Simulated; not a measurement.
# V4Ga10, PBE: a self-consistent calculation at fixed positions

Program: an electronic-structure code (development build), plane waves with its own PAW datasets. The cell matches entry 9008112 of the Crystallography Open Database, at 1.000 times its volume per atom.

## Input

Lengths are in Å, energies in eV and positions fractional. Keys for the starting density, mixing and convergence are left out.

```yaml
crystal:
  lattice:
    - [8.969204, 0.0, 0.0]
    - [0.0, 8.969204, 0.0]
    - [0.0, 0.0, 2.693362]
  atoms:
    - { symbol: V, position: [0.3197, 0.8197, 0.5] }
    - { symbol: V, position: [0.1803, 0.3197, 0.5] }
    - { symbol: V, position: [0.6803, 0.1803, 0.5] }
    - { symbol: V, position: [0.8197, 0.6803, 0.5] }
    - { symbol: Ga, position: [0.29368, 0.5603, 0.0] }
    - { symbol: Ga, position: [0.4397, 0.29368, 0.0] }
    - { symbol: Ga, position: [0.70632, 0.4397, 0.0] }
    - { symbol: Ga, position: [0.5603, 0.70632, 0.0] }
    - { symbol: Ga, position: [0.79368, 0.9397, 0.0] }
    - { symbol: Ga, position: [0.9397, 0.20632, 0.0] }
    - { symbol: Ga, position: [0.20632, 0.0603, 0.0] }
    - { symbol: Ga, position: [0.0603, 0.79368, 0.0] }
    - { symbol: Ga, position: [0.5, 0.0, 0.0] }
    - { symbol: Ga, position: [0.0, 0.5, 0.0] }
kpoints:
  mp_grid: { grid: [2, 2, 7], shift: [0.5, 0.5, 0.0] }
magnetization:
  spin_polarized: false
scf:
  occupations: { method: fermi_dirac }
  lower_state_search: "off"
hamiltonian:
  pseudopotentials: { kind: paw }
  xc: pbe
basis:
  ecutwfc: 420
```

## Result

- Free energy: -49483.0281 eV per cell, -3534.5020 eV per atom (its zero depends on the PAW datasets)
- Energy extrapolated to zero smearing: -49482.8818 eV per cell
- Valence electrons: 182
- k-points at the start of the run: 4
- Spin: not polarised

Electrons near each atom are the smooth valence density's integral over a sphere (radii in Å: V 1.40, Ga 1.40). The spheres may overlap, only waves up to 11 Å⁻¹ are summed, and the values aren't ionic charges.

| Atom | Electrons |
|---|---|
| V 1 | 12.30 |
| V 2 | 12.30 |
| V 3 | 12.30 |
| V 4 | 12.30 |
| Ga 5 | 12.22 |
| Ga 6 | 12.22 |
| Ga 7 | 12.22 |
| Ga 8 | 12.22 |
| Ga 9 | 12.22 |
| Ga 10 | 12.22 |
| Ga 11 | 12.22 |
| Ga 12 | 12.22 |
| Ga 13 | 12.36 |
| Ga 14 | 12.36 |

Long-wave Fourier components of the smooth valence density, as its integral over the cell times exp(-iG·r), in electrons:

| h k l | d, Å | Re | Im |
|---|---|---|---|
| 1 1 0 | 6.342 | -8.21 | 0.00 |
| 1 -1 0 | 6.342 | -8.21 | 0.00 |
| 0 2 0 | 4.485 | -10.7 | 0.00 |
| 2 0 0 | 4.485 | -10.7 | 0.00 |
| 1 2 0 | 4.011 | 8.26 | 0.00 |
| 1 -2 0 | 4.011 | -8.26 | 0.00 |
| 2 1 0 | 4.011 | -8.26 | 0.00 |
| 2 -1 0 | 4.011 | 8.26 | 0.00 |
| 2 2 0 | 3.171 | -13.4 | 0.00 |
| 2 -2 0 | 3.171 | -13.4 | 0.00 |
| 1 3 0 | 2.836 | -24.4 | 0.00 |
| 1 -3 0 | 2.836 | -24.4 | 0.00 |
| 3 1 0 | 2.836 | -24.4 | 0.00 |
| 3 -1 0 | 2.836 | -24.4 | 0.00 |

This state isn't known to be the ground state.
